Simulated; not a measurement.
# Mn4Br4Er4, a composed functional: a self-consistent calculation at fixed positions

Program: an electronic-structure code (development build), plane waves with its own PAW datasets. The cell is a known structure type with other elements put in, at an estimated volume. It was generated, and needn't be a real material.

## Input

Lengths are in Å, energies in eV and positions fractional. Keys for the starting density, mixing and convergence are left out.

```yaml
crystal:
  lattice:
    - [7.429729, 0.0, 0.0]
    - [0.0, 4.338427, 0.0]
    - [0.0, 0.0, 8.594137]
  atoms:
    - { symbol: Mn, position: [0.134, 0.25, 0.069] }
    - { symbol: Mn, position: [0.366, 0.75, 0.569] }
    - { symbol: Mn, position: [0.634, 0.25, 0.431] }
    - { symbol: Mn, position: [0.866, 0.75, 0.931] }
    - { symbol: Br, position: [0.262, 0.25, 0.381] }
    - { symbol: Br, position: [0.238, 0.75, 0.881] }
    - { symbol: Br, position: [0.762, 0.25, 0.119] }
    - { symbol: Br, position: [0.738, 0.75, 0.619] }
    - { symbol: Er, position: [0.033, 0.25, 0.681] }
    - { symbol: Er, position: [0.467, 0.75, 0.181] }
    - { symbol: Er, position: [0.533, 0.25, 0.819] }
    - { symbol: Er, position: [0.967, 0.75, 0.319] }
kpoints:
  mp_grid: { grid: [3, 4, 2], shift: [0.5, 0.5, 0.5] }
magnetization:
  spin_polarized: false
scf:
  occupations: { method: gaussian, width: 0.0925 }
  lower_state_search: "off"
hamiltonian:
  pseudopotentials: { kind: paw }
  xc: { exchange: b88, correlation: lda }
basis:
  ecutwfc: 420
```

## Result

- Free energy: -75851.6037 eV per cell, -6320.9670 eV per atom (its zero depends on the PAW datasets)
- Energy extrapolated to zero smearing: -75851.3649 eV per cell
- Valence electrons: 176
- k-points at the start of the run: 4
- Spin: not polarised

Electrons near each atom are the smooth valence density's integral over a sphere (radii in Å: Mn 1.40, Br 1.40, Er 1.40). The spheres may overlap, only waves up to 11 Å⁻¹ are summed, and the values aren't ionic charges.

| Atom | Electrons |
|---|---|
| Mn 1 | 14.14 |
| Mn 2 | 14.14 |
| Mn 3 | 14.14 |
| Mn 4 | 14.14 |
| Br 5 | 6.17 |
| Br 6 | 6.17 |
| Br 7 | 6.17 |
| Br 8 | 6.17 |
| Er 9 | 20.03 |
| Er 10 | 20.03 |
| Er 11 | 20.03 |
| Er 12 | 20.03 |

Long-wave Fourier components of the smooth valence density, as its integral over the cell times exp(-iG·r), in electrons:

| h k l | d, Å | Re | Im |
|---|---|---|---|
| 1 0 1 | 5.621 | 2.23 | 0.00 |
| 1 0 -1 | 5.621 | 2.23 | 0.00 |
| 0 0 2 | 4.297 | -11.8 | 0.00 |
| 0 1 1 | 3.873 | 29.8 | 0.00 |
| 0 1 -1 | 3.873 | -29.8 | 0.00 |
| 1 0 2 | 3.720 | -21.8 | 0.00 |
| 1 0 -2 | 3.720 | 21.8 | 0.00 |
| 2 0 0 | 3.715 | 39.6 | 0.00 |
| 1 1 1 | 3.434 | -14.9 | 0.00 |
| 1 1 -1 | 3.434 | -14.9 | 0.00 |
| 1 -1 1 | 3.434 | 14.9 | 0.00 |
| 1 -1 -1 | 3.434 | 14.9 | 0.00 |
| 2 0 1 | 3.410 | 5.56 | 0.00 |
| 2 0 -1 | 3.410 | -5.56 | 0.00 |

This state isn't known to be the ground state.
